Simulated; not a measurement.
# AgGaTe2, r2SCAN: a self-consistent calculation at fixed positions

Program: an electronic-structure code (development build), plane waves with its own PAW datasets. The cell is a known structure type with other elements put in, then strained and with its atoms displaced. It was generated, and needn't be a real material.

## Input

Lengths are in Å, energies in eV and positions fractional. Keys for the starting density, mixing and convergence are left out.

```yaml
crystal:
  lattice:
    - [-0.06945, 3.965302, 0.088527]
    - [3.823485, -0.06945, -0.080508]
    - [2.03331, 1.776066, -7.508642]
  atoms:
    - { symbol: Ag, position: [0.717599, 0.196575, 0.526741] }
    - { symbol: Ga, position: [0.948612, 0.982041, 0.007458] }
    - { symbol: Te, position: [0.361904, 0.366577, 0.275285] }
    - { symbol: Te, position: [0.606863, 0.620543, 0.7357] }
kpoints:
  mp_grid: { grid: [5, 5, 3], shift: [0.5, 0.5, 0.5] }
magnetization:
  spin_polarized: false
scf:
  occupations: { method: fermi_dirac, width: 0.0246 }
  lower_state_search: "off"
hamiltonian:
  pseudopotentials: { kind: paw }
  xc: r2scan
basis:
  ecutwfc: 500
```

## Result

- Free energy: -25382.4116 eV per cell, -6345.6029 eV per atom (its zero depends on the PAW datasets)
- Energy extrapolated to zero smearing: -25382.4071 eV per cell
- Valence electrons: 64
- k-points at the start of the run: 38
- Spin: not polarised

Electrons near each atom are the smooth valence density's integral over a sphere (radii in Å: Ag 1.40, Ga 1.40, Te 1.40). The spheres may overlap, only waves up to 11 Å⁻¹ are summed, and the values aren't ionic charges.

| Atom | Electrons |
|---|---|
| Ag 1 | 18.37 |
| Ga 2 | 11.52 |
| Te 3 | 14.04 |
| Te 4 | 14.21 |

Long-wave Fourier components of the smooth valence density, as the integral over the cell of the density times exp(-iG·r), in electrons:

| h k l | d, Å | Re | Im |
|---|---|---|---|
| 0 0 1 | 7.502 | -8.98 | 2.50 |
| 1 0 0 | 3.872 | -9.53 | 15.9 |
| 1 0 1 | 3.788 | -3.22 | -12.6 |
| 0 0 2 | 3.751 | 2.16 | -4.23 |
| 0 1 1 | 3.738 | -6.28 | 14.7 |
| 0 1 0 | 3.666 | -0.73 | -12.9 |
| 1 0 -1 | 3.174 | 28.6 | -6.84 |
| 0 1 2 | 3.097 | 25.5 | -13.2 |
| 1 0 2 | 3.040 | 26.9 | 15.1 |
| 0 1 -1 | 2.978 | 17.5 | 13.5 |
| 1 -1 0 | 2.797 | 14.2 | 4.39 |
| 1 1 1 | 2.703 | 13.8 | 0.74 |
| 1 -1 -1 | 2.675 | 18.1 | 2.40 |
| 1 -1 1 | 2.571 | 16.3 | -2.01 |

This state isn't known to be the ground state.
